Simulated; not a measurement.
# ScSi17C18, r2SCAN: a self-consistent calculation at fixed positions

Program: an electronic-structure code (development build), plane waves with its own PAW datasets. The cell is a crystal's, with a point defect. It was generated, and needn't be a real material.

## Input

Lengths are in Å, energies in eV and positions fractional. Keys for the starting density, mixing and convergence are left out.

```yaml
crystal:
  lattice:
    - [9.20221914, 0.0, 0.0]
    - [-4.60110957, 7.96935554, 0.0]
    - [0.0, 0.0, 4.9538613]
  atoms:
    - { symbol: Sc, position: [0.111111111, 0.888888889, 0.0] }
    - { symbol: Si, position: [0.111111111, 0.222222222, 0.0] }
    - { symbol: Si, position: [0.111111111, 0.555555556, 0.0] }
    - { symbol: Si, position: [0.444444444, 0.888888889, 0.0] }
    - { symbol: Si, position: [0.444444444, 0.222222222, 0.0] }
    - { symbol: Si, position: [0.444444444, 0.555555556, 0.0] }
    - { symbol: Si, position: [0.777777778, 0.888888889, 0.0] }
    - { symbol: Si, position: [0.777777778, 0.222222222, 0.0] }
    - { symbol: Si, position: [0.777777778, 0.555555556, 0.0] }
    - { symbol: Si, position: [0.222222222, 0.777777778, 0.5] }
    - { symbol: Si, position: [0.222222222, 0.111111111, 0.5] }
    - { symbol: Si, position: [0.222222222, 0.444444444, 0.5] }
    - { symbol: Si, position: [0.555555556, 0.777777778, 0.5] }
    - { symbol: Si, position: [0.555555556, 0.111111111, 0.5] }
    - { symbol: Si, position: [0.555555556, 0.444444444, 0.5] }
    - { symbol: Si, position: [0.888888889, 0.777777778, 0.5] }
    - { symbol: Si, position: [0.888888889, 0.111111111, 0.5] }
    - { symbol: Si, position: [0.888888889, 0.444444444, 0.5] }
    - { symbol: C, position: [0.111111111, 0.888888889, 0.379], spin: 0.25 }
    - { symbol: C, position: [0.111111111, 0.222222222, 0.379] }
    - { symbol: C, position: [0.111111111, 0.555555556, 0.379] }
    - { symbol: C, position: [0.444444444, 0.888888889, 0.379] }
    - { symbol: C, position: [0.444444444, 0.222222222, 0.379] }
    - { symbol: C, position: [0.444444444, 0.555555556, 0.379] }
    - { symbol: C, position: [0.777777778, 0.888888889, 0.379] }
    - { symbol: C, position: [0.777777778, 0.222222222, 0.379] }
    - { symbol: C, position: [0.777777778, 0.555555556, 0.379] }
    - { symbol: C, position: [0.222222222, 0.777777778, 0.879], spin: 0.25 }
    - { symbol: C, position: [0.222222222, 0.111111111, 0.879], spin: 0.25 }
    - { symbol: C, position: [0.222222222, 0.444444444, 0.879] }
    - { symbol: C, position: [0.555555556, 0.777777778, 0.879] }
    - { symbol: C, position: [0.555555556, 0.111111111, 0.879] }
    - { symbol: C, position: [0.555555556, 0.444444444, 0.879] }
    - { symbol: C, position: [0.888888889, 0.777777778, 0.879], spin: 0.25 }
    - { symbol: C, position: [0.888888889, 0.111111111, 0.879] }
    - { symbol: C, position: [0.888888889, 0.444444444, 0.879] }
kpoints:
  mp_grid: { grid: [3, 3, 4], shift: [0.0, 0.0, 0.0] }
magnetization:
  spin_polarized: true
scf:
  occupations: { method: fermi_dirac }
hamiltonian:
  pseudopotentials: { kind: paw }
  xc: r2scan
basis:
  ecutwfc: 500
```

## Result

- Free energy: -17539.5448 eV per cell, -487.2096 eV per atom (its zero depends on the PAW datasets)
- Energy extrapolated to zero smearing: -17539.4440 eV per cell
- Valence electrons: 151
- k-points at the start of the run: 10
- Spin: collinear
- Total spin moment of the cell: about 0.7 μB

Electrons near each atom are the smooth valence density's integral over a sphere (radii in Å: Sc 1.40, Si 1.40, C 1.06). The spheres may overlap, only waves up to 11 Å⁻¹ are summed, and the values aren't ionic charges. The spin moments are the program's own, from other spheres that don't overlap.

| Atom | Electrons | Spin moment, μB |
|---|---|---|
| Sc 1 | 11.40 | 0.06 |
| Si 2 | 4.63 | 0.00 |
| Si 3 | 4.63 | 0.00 |
| Si 4 | 4.63 | 0.00 |
| Si 5 | 4.63 | 0.00 |
| Si 6 | 4.62 | 0.00 |
| Si 7 | 4.63 | 0.00 |
| Si 8 | 4.63 | 0.00 |
| Si 9 | 4.63 | 0.00 |
| Si 10 | 4.63 | 0.00 |
| Si 11 | 4.63 | 0.00 |
| Si 12 | 4.62 | 0.00 |
| Si 13 | 4.62 | 0.00 |
| Si 14 | 4.62 | 0.00 |
| Si 15 | 4.62 | 0.00 |
| Si 16 | 4.63 | 0.00 |
| Si 17 | 4.62 | 0.00 |
| Si 18 | 4.62 | 0.00 |
| C 19 | 4.36 | 0.12 |
| C 20 | 4.34 | 0.01 |
| C 21 | 4.34 | 0.01 |
| C 22 | 4.34 | 0.01 |
| C 23 | 4.34 | 0.01 |
| C 24 | 4.34 | 0.00 |
| C 25 | 4.34 | 0.01 |
| C 26 | 4.34 | 0.00 |
| C 27 | 4.34 | 0.01 |
| C 28 | 4.37 | 0.07 |
| C 29 | 4.37 | 0.07 |
| C 30 | 4.34 | 0.02 |
| C 31 | 4.34 | 0.02 |
| C 32 | 4.34 | 0.00 |
| C 33 | 4.34 | 0.02 |
| C 34 | 4.37 | 0.07 |
| C 35 | 4.34 | 0.00 |
| C 36 | 4.34 | 0.00 |

Long-wave Fourier components of the smooth valence density, as its integral over the cell times exp(-iG·r), in electrons:

| h k l | d, Å | Re | Im |
|---|---|---|---|
| 0 1 0 | 7.969 | 5.17 | 4.35 |
| 1 0 0 | 7.969 | 5.17 | -4.35 |
| 1 -1 0 | 7.969 | 1.18 | -6.65 |
| 0 0 1 | 4.954 | 6.40 | 0.06 |
| 1 1 0 | 4.601 | 6.25 | 0.00 |
| 1 -2 0 | 4.601 | -3.13 | -5.41 |
| 2 -1 0 | 4.601 | -3.13 | -5.41 |
| 0 1 1 | 4.207 | 4.69 | 3.96 |
| 0 1 -1 | 4.207 | 4.74 | 3.96 |
| 1 0 1 | 4.207 | 4.74 | -3.96 |
| 1 0 -1 | 4.207 | 4.69 | -3.96 |
| 1 -1 1 | 4.207 | 1.09 | -6.05 |
| 1 -1 -1 | 4.207 | 1.06 | -6.08 |
| 0 2 0 | 3.985 | 0.98 | 5.94 |

This state isn't known to be the ground state.
